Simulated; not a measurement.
# Cl6Br2, PBE: a self-consistent calculation at fixed positions

Program: an electronic-structure code (development build), plane waves with its own PAW datasets. The cell is a known structure type with other elements put in, at an estimated volume. It was generated, and needn't be a real material.

## Input

Lengths are in Å, energies in eV and positions fractional. Keys for the starting density, mixing and convergence are left out.

```yaml
crystal:
  lattice:
    - [3.162829, 5.473181, 0.0]
    - [3.162829, -5.473181, 0.0]
    - [2.059347, 0.0, -6.24517]
  atoms:
    - { symbol: Cl, position: [0.42689, 0.06951, 0.2248] }
    - { symbol: Cl, position: [0.93049, 0.57311, 0.7752] }
    - { symbol: Cl, position: [0.57311, 0.93049, 0.7752] }
    - { symbol: Cl, position: [0.06951, 0.42689, 0.2248] }
    - { symbol: Cl, position: [0.2147, 0.2147, 0.7737] }
    - { symbol: Cl, position: [0.7853, 0.7853, 0.2263] }
    - { symbol: Br, position: [0.1662, 0.8338, 0.0] }
    - { symbol: Br, position: [0.8338, 0.1662, 0.0] }
kpoints:
  mp_grid: { grid: [4, 4, 3], shift: [0.0, 0.0, 0.5] }
magnetization:
  spin_polarized: false
scf:
  occupations: { method: fermi_dirac }
  lower_state_search: "off"
hamiltonian:
  pseudopotentials: { kind: paw }
  xc: pbe
total_charge: 1
basis:
  ecutwfc: 420
```

## Result

- Free energy: -12041.1155 eV per cell, -1505.1394 eV per atom (its zero depends on the PAW datasets)
- Energy extrapolated to zero smearing: -12040.9838 eV per cell
- Valence electrons: 55
- k-points at the start of the run: 17
- Spin: not polarised

Electrons near each atom are the smooth valence density's integral over a sphere (radii in Å: Cl 1.28, Br 1.40). The spheres may overlap, only waves up to 11 Å⁻¹ are summed, and the values aren't ionic charges.

| Atom | Electrons |
|---|---|
| Cl 1 | 6.05 |
| Cl 2 | 6.05 |
| Cl 3 | 6.05 |
| Cl 4 | 6.05 |
| Cl 5 | 6.05 |
| Cl 6 | 6.05 |
| Br 7 | 5.92 |
| Br 8 | 5.92 |

Long-wave Fourier components of the smooth valence density, as its integral over the cell times exp(-iG·r), in electrons:

| h k l | d, Å | Re | Im |
|---|---|---|---|
| 0 0 1 | 6.245 | 16.3 | 0.00 |
| 1 -1 0 | 5.473 | -7.72 | 0.00 |
| 1 0 0 | 5.266 | 7.41 | 0.00 |
| 0 1 0 | 5.266 | 7.41 | 0.00 |
| 0 1 1 | 4.714 | 5.98 | 0.00 |
| 1 0 1 | 4.714 | 5.98 | 0.00 |
| 1 -1 -1 | 4.116 | -4.37 | 0.00 |
| 1 -1 1 | 4.116 | -4.37 | 0.00 |
| 1 0 -1 | 3.572 | 2.74 | 0.00 |
| 0 1 -1 | 3.572 | 2.74 | 0.00 |
| 0 0 2 | 3.123 | -14.9 | 0.00 |
| 2 -1 0 | 3.119 | -4.11 | 0.00 |
| 1 -2 0 | 3.119 | -4.11 | 0.00 |
| 1 1 1 | 3.115 | 5.01 | 0.00 |

This state isn't known to be the ground state.
